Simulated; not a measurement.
# Rh6Eu8, a composed functional +U: a self-consistent calculation at fixed positions

Program: an electronic-structure code (development build), plane waves with its own PAW datasets. The cell is a known structure type with other elements put in, at an estimated volume. It was generated, and needn't be a real material.

## Input

Lengths are in Å, energies in eV and positions fractional. Keys for the starting density, mixing and convergence are left out.

```yaml
crystal:
  lattice:
    - [-4.588173, 4.588173, 4.588173]
    - [4.588173, -4.588173, 4.588173]
    - [4.588173, 4.588173, -4.588173]
  atoms:
    - { symbol: Rh, position: [0.25, 0.625, 0.375] }
    - { symbol: Rh, position: [0.375, 0.25, 0.625] }
    - { symbol: Rh, position: [0.75, 0.875, 0.125] }
    - { symbol: Rh, position: [0.125, 0.75, 0.875] }
    - { symbol: Rh, position: [0.625, 0.375, 0.25] }
    - { symbol: Rh, position: [0.875, 0.125, 0.75] }
    - { symbol: Eu, position: [0.114, 0.114, 0.114] }
    - { symbol: Eu, position: [0.886, 0.5, 0.0] }
    - { symbol: Eu, position: [0.5, 0.0, 0.386] }
    - { symbol: Eu, position: [0.0, 0.886, 0.5] }
    - { symbol: Eu, position: [0.386, 0.5, 0.0] }
    - { symbol: Eu, position: [0.614, 0.614, 0.614] }
    - { symbol: Eu, position: [0.0, 0.386, 0.5] }
    - { symbol: Eu, position: [0.5, 0.0, 0.886] }
kpoints:
  mp_grid: { grid: [3, 3, 3], shift: [0.0, 0.0, 0.0] }
magnetization:
  spin_polarized: false
scf:
  occupations: { method: fermi_dirac }
hamiltonian:
  pseudopotentials: { kind: paw }
  xc: { exchange: slater, correlation: pbe }
  hubbard:
    projectors: all-electron-ortho-atomic
    sites:
      - { species: Eu, l: f, u_eff: 4.83 }
      - { species: Rh, l: d, u_eff: 2.18 }
basis:
  ecutwfc: 420
```

## Result

- Free energy: -105234.2463 eV per cell, -7516.7319 eV per atom (its zero depends on the PAW datasets)
- Energy extrapolated to zero smearing: -105233.8950 eV per cell
- Valence electrons: 238
- k-points at the start of the run: 14 (the crystal's symmetry wasn't imposed)
- Spin: not polarised

Electrons near each atom are the smooth valence density's integral over a sphere (radii in Å: Rh 1.40, Eu 1.40). The spheres may overlap, only waves up to 11 Å⁻¹ are summed, and the values aren't ionic charges.

| Atom | Electrons |
|---|---|
| Rh 1 | 16.14 |
| Rh 2 | 16.13 |
| Rh 3 | 16.14 |
| Rh 4 | 16.14 |
| Rh 5 | 16.14 |
| Rh 6 | 16.13 |
| Eu 7 | 14.58 |
| Eu 8 | 14.58 |
| Eu 9 | 14.58 |
| Eu 10 | 14.58 |
| Eu 11 | 14.58 |
| Eu 12 | 14.58 |
| Eu 13 | 14.59 |
| Eu 14 | 14.59 |

Eigenvalues of the Hubbard occupation matrices (for one spin):

- Rh 1 4d: 0.81 0.85 0.85 0.88 0.88
- Rh 2 4d: 0.82 0.85 0.85 0.88 0.88
- Rh 3 4d: 0.81 0.85 0.85 0.88 0.88
- Rh 4 4d: 0.81 0.85 0.85 0.88 0.89
- Rh 5 4d: 0.81 0.85 0.85 0.88 0.89
- Rh 6 4d: 0.82 0.85 0.85 0.88 0.88
- Eu 7 4f: 0.01 0.01 0.02 0.10 1.00 1.00 1.00
- Eu 8 4f: 0.01 0.01 0.02 0.10 1.00 1.00 1.00
- Eu 9 4f: 0.01 0.01 0.02 0.10 1.00 1.00 1.00
- Eu 10 4f: 0.01 0.01 0.02 0.10 1.00 1.00 1.00
- Eu 11 4f: 0.01 0.01 0.02 0.10 1.00 1.00 1.00
- Eu 12 4f: 0.01 0.01 0.02 0.10 1.00 1.00 1.00
- Eu 13 4f: 0.01 0.01 0.02 0.10 1.00 1.00 1.00
- Eu 14 4f: 0.01 0.01 0.02 0.10 1.00 1.00 1.00

Long-wave Fourier components of the smooth valence density, as its integral over the cell times exp(-iG·r), in electrons:

| h k l | d, Å | Re | Im |
|---|---|---|---|
| 0 1 1 | 3.746 | 5.74 | 13.3 |
| 0 1 -2 | 3.746 | 5.73 | 13.3 |
| 1 0 1 | 3.746 | 5.72 | 13.3 |
| 1 0 -2 | 3.746 | -5.73 | -13.3 |
| 1 -2 0 | 3.746 | 5.73 | 13.3 |
| 1 -2 1 | 3.746 | -5.73 | -13.3 |
| 2 -1 -1 | 3.746 | -5.73 | 13.3 |
| 0 2 -1 | 3.746 | -5.73 | 13.3 |
| 1 1 0 | 3.746 | 5.72 | 13.3 |
| 1 1 -2 | 3.746 | -5.73 | -13.3 |
| 2 0 -1 | 3.746 | 5.73 | -13.3 |
| 2 -1 0 | 3.746 | -5.73 | 13.3 |
| 0 0 2 | 3.244 | 23.4 | 0.00 |
| 0 2 0 | 3.244 | 23.4 | 0.00 |

This state isn't known to be the ground state.
